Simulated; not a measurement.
# GeAg2S4Ba, r2SCAN: a self-consistent calculation at fixed positions

Program: an electronic-structure code (development build), plane waves with its own PAW datasets. The cell matches entry 7209358 of the Crystallography Open Database, at 1.025 times its volume per atom.

## Input

Lengths are in Å, energies in eV and positions fractional. Keys for the starting density, mixing and convergence are left out.

```yaml
crystal:
  lattice:
    - [-3.442348, 3.442348, 4.041784]
    - [3.442348, -3.442348, 4.041784]
    - [3.442348, 3.442348, -4.041784]
  atoms:
    - { symbol: Ge, position: [0.5, 0.5, 0.0] }
    - { symbol: Ag, position: [0.75, 0.25, 0.5] }
    - { symbol: Ag, position: [0.25, 0.75, 0.5] }
    - { symbol: S, position: [0.5323, 0.5323, 0.3766] }
    - { symbol: S, position: [0.4677, 0.8443, 0.0] }
    - { symbol: S, position: [0.1557, 0.1557, 0.6234] }
    - { symbol: S, position: [0.8443, 0.4677, 0.0] }
    - { symbol: Ba, position: [0.0, 0.0, 0.0] }
kpoints:
  mp_grid: { grid: [4, 4, 4], shift: [0.0, 0.0, 0.0] }
magnetization:
  spin_polarized: false
scf:
  occupations: { method: methfessel_paxton, width: 0.0259 }
  lower_state_search: "off"
hamiltonian:
  pseudopotentials: { kind: paw }
  xc: r2scan
basis:
  ecutwfc: 500
```

## Result

- Free energy: -29105.9631 eV per cell, -3638.2454 eV per atom (its zero depends on the PAW datasets)
- Energy extrapolated to zero smearing: -29105.9631 eV per cell
- Valence electrons: 86
- k-points at the start of the run: 13
- Spin: not polarised

Electrons near each atom are the smooth valence density's integral over a sphere (radii in Å: Ge 1.40, Ag 1.40, S 1.32, Ba 1.40). The spheres may overlap, only waves up to 11 Å⁻¹ are summed, and the values aren't ionic charges.

| Atom | Electrons |
|---|---|
| Ge 1 | 13.35 |
| Ag 2 | 17.97 |
| Ag 3 | 17.97 |
| S 4 | 5.40 |
| S 5 | 5.40 |
| S 6 | 5.40 |
| S 7 | 5.40 |
| Ba 8 | 7.31 |

Long-wave Fourier components of the smooth valence density, as its integral over the cell times exp(-iG·r), in electrons:

| h k l | d, Å | Re | Im |
|---|---|---|---|
| 0 1 0 | 5.241 | -9.29 | 0.00 |
| 0 1 -1 | 5.241 | -9.29 | 0.00 |
| 1 0 0 | 5.241 | -9.29 | 0.00 |
| 1 0 -1 | 5.241 | -9.29 | 0.00 |
| 0 0 1 | 4.868 | -11.6 | 0.00 |
| 1 -1 0 | 4.868 | -11.6 | 0.00 |
| 1 1 -1 | 4.042 | -19.6 | 0.00 |
| 1 -1 1 | 3.442 | 32.9 | 0.00 |
| 1 -1 -1 | 3.442 | 32.9 | 0.00 |
| 0 2 -1 | 3.110 | 38.7 | 8.92 |
| 1 1 0 | 3.110 | 38.7 | -8.92 |
| 1 1 -2 | 3.110 | 38.7 | -8.92 |
| 2 0 -1 | 3.110 | 38.7 | 8.92 |
| 0 1 1 | 2.877 | -4.70 | 5.40 |

This state isn't known to be the ground state.
